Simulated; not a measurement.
# GdGa, PBE: a self-consistent calculation at fixed positions

Program: an electronic-structure code (development build), plane waves with its own PAW datasets. The cell is a known structure type with other elements put in, then strained and with its atoms displaced. It was generated, and needn't be a real material.

## Input

Lengths are in Å, energies in eV and positions fractional. Keys for the starting density, mixing and convergence are left out.

```yaml
crystal:
  lattice:
    - [3.549791, -0.02634, -0.025589]
    - [-0.02634, 3.637662, 0.103033]
    - [-0.025589, 0.103033, 3.489655]
  atoms:
    - { symbol: Gd, position: [0.980743, 0.982499, 0.024479] }
    - { symbol: Ga, position: [0.494833, 0.503012, 0.520438] }
kpoints:
  mp_grid: { grid: [5, 5, 5], shift: [0.5, 0.5, 0.5] }
magnetization:
  spin_polarized: false
scf:
  occupations: { method: fermi_dirac }
  lower_state_search: "off"
hamiltonian:
  pseudopotentials: { kind: paw }
  xc: pbe
basis:
  ecutwfc: 420
```

## Result

- Free energy: -13109.4540 eV per cell, -6554.7270 eV per atom (its zero depends on the PAW datasets)
- Energy extrapolated to zero smearing: -13109.0854 eV per cell
- Valence electrons: 31
- k-points at the start of the run: 63
- Spin: not polarised

Electrons near each atom are the smooth valence density's integral over a sphere (radii in Å: Gd 1.40, Ga 1.40). The spheres may overlap, only waves up to 11 Å⁻¹ are summed, and the values aren't ionic charges.

| Atom | Electrons |
|---|---|
| Gd 1 | 15.94 |
| Ga 2 | 12.03 |

Long-wave Fourier components of the smooth valence density, as its integral over the cell times exp(-iG·r), in electrons:

| h k l | d, Å | Re | Im |
|---|---|---|---|
| 0 1 0 | 3.633 | 2.05 | 1.54 |
| 1 0 0 | 3.549 | 1.96 | 1.13 |
| 0 0 1 | 3.485 | 1.91 | -0.55 |
| 0 1 1 | 2.591 | 17.4 | -1.63 |
| 1 -1 0 | 2.557 | 17.2 | 0.52 |
| 1 1 0 | 2.521 | 16.8 | 2.14 |
| 1 0 -1 | 2.504 | 16.5 | 3.70 |
| 1 0 1 | 2.470 | 16.7 | -1.06 |
| 0 1 -1 | 2.446 | 16.2 | 3.12 |
| 1 -1 -1 | 2.113 | 0.12 | -0.09 |
| 1 1 1 | 2.072 | 0.04 | 1.36 |
| 1 1 -1 | 2.014 | -0.55 | 1.57 |
| 1 -1 1 | 2.013 | -0.18 | -0.43 |
| 0 2 0 | 1.816 | 11.9 | 0.99 |

This state isn't known to be the ground state.
